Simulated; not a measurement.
# Tl4K4O4, a composed functional: a self-consistent calculation at fixed positions

Program: an electronic-structure code (development build), plane waves with its own PAW datasets. The cell is strained, with displaced atoms. It was generated, and needn't be a real material.

## Input

Lengths are in Å, energies in eV and positions fractional. Keys for the starting density, mixing and convergence are left out.

```yaml
crystal:
  lattice:
    - [0.001358, 7.323374, -0.001375]
    - [6.508057, -1.829636, -0.002107]
    - [1.808658, 3.663166, -6.100059]
  atoms:
    - { symbol: Tl, position: [0.266768, 0.728372, 0.823444] }
    - { symbol: Tl, position: [0.709524, 0.686774, 0.897797] }
    - { symbol: Tl, position: [0.272437, 0.267359, 0.139803] }
    - { symbol: Tl, position: [0.764995, 0.276229, 0.154926] }
    - { symbol: K, position: [0.242644, 0.266572, 0.643028] }
    - { symbol: K, position: [0.718015, 0.234011, 0.650794] }
    - { symbol: K, position: [0.2699, 0.774912, 0.341098] }
    - { symbol: K, position: [0.772036, 0.770777, 0.328499] }
    - { symbol: O, position: [0.512469, 0.490249, 0.737548] }
    - { symbol: O, position: [0.009948, 0.465525, 0.755125] }
    - { symbol: O, position: [0.009828, 0.515343, 0.22164] }
    - { symbol: O, position: [0.492744, 0.491137, 0.280126] }
kpoints:
  mp_grid: { grid: [3, 3, 3], shift: [0.0, 0.5, 0.0] }
magnetization:
  spin_polarized: false
scf:
  occupations: { method: cold, width: 0.1022 }
  lower_state_search: "off"
hamiltonian:
  pseudopotentials: { kind: paw }
  xc: { exchange: b88, correlation: pbe }
basis:
  ecutwfc: 420
```

## Result

- Free energy: -54391.6185 eV per cell, -4532.6349 eV per atom (its zero depends on the PAW datasets)
- Energy extrapolated to zero smearing: -54391.6185 eV per cell
- Valence electrons: 112
- k-points at the start of the run: 14
- Spin: not polarised

Electrons near each atom are the smooth valence density's integral over a sphere (radii in Å: Tl 1.40, K 1.40, O 0.95). The spheres may overlap, only waves up to 11 Å⁻¹ are summed, and the values aren't ionic charges.

| Atom | Electrons |
|---|---|
| Tl 1 | 11.22 |
| Tl 2 | 11.25 |
| Tl 3 | 11.21 |
| Tl 4 | 11.25 |
| K 5 | 8.01 |
| K 6 | 7.88 |
| K 7 | 7.86 |
| K 8 | 7.89 |
| O 9 | 5.50 |
| O 10 | 5.50 |
| O 11 | 5.50 |
| O 12 | 5.53 |

Long-wave Fourier components of the smooth valence density, as the integral over the cell of the density times exp(-iG·r), in electrons:

| h k l | d, Å | Re | Im |
|---|---|---|---|
| 1 0 1 | 6.313 | 3.97 | 0.33 |
| 0 1 0 | 6.239 | -29.6 | -2.21 |
| 0 0 1 | 6.099 | 9.53 | -1.82 |
| 1 0 0 | 5.888 | -5.40 | -0.88 |
| 1 -1 0 | 5.405 | 0.31 | 0.54 |
| 0 1 1 | 5.156 | -11.7 | -1.71 |
| 1 -1 1 | 4.692 | -1.64 | -3.09 |
| 1 1 1 | 4.221 | -1.52 | -1.81 |
| 0 1 -1 | 3.848 | -0.35 | 4.05 |
| 1 1 0 | 3.655 | 1.28 | -2.35 |
| 1 0 2 | 3.649 | -1.37 | 0.91 |
| 1 -1 -1 | 3.608 | 4.46 | 1.56 |
| 2 0 1 | 3.514 | 3.07 | 1.98 |
| 2 -1 1 | 3.513 | -11.2 | 5.63 |

This state isn't known to be the ground state.
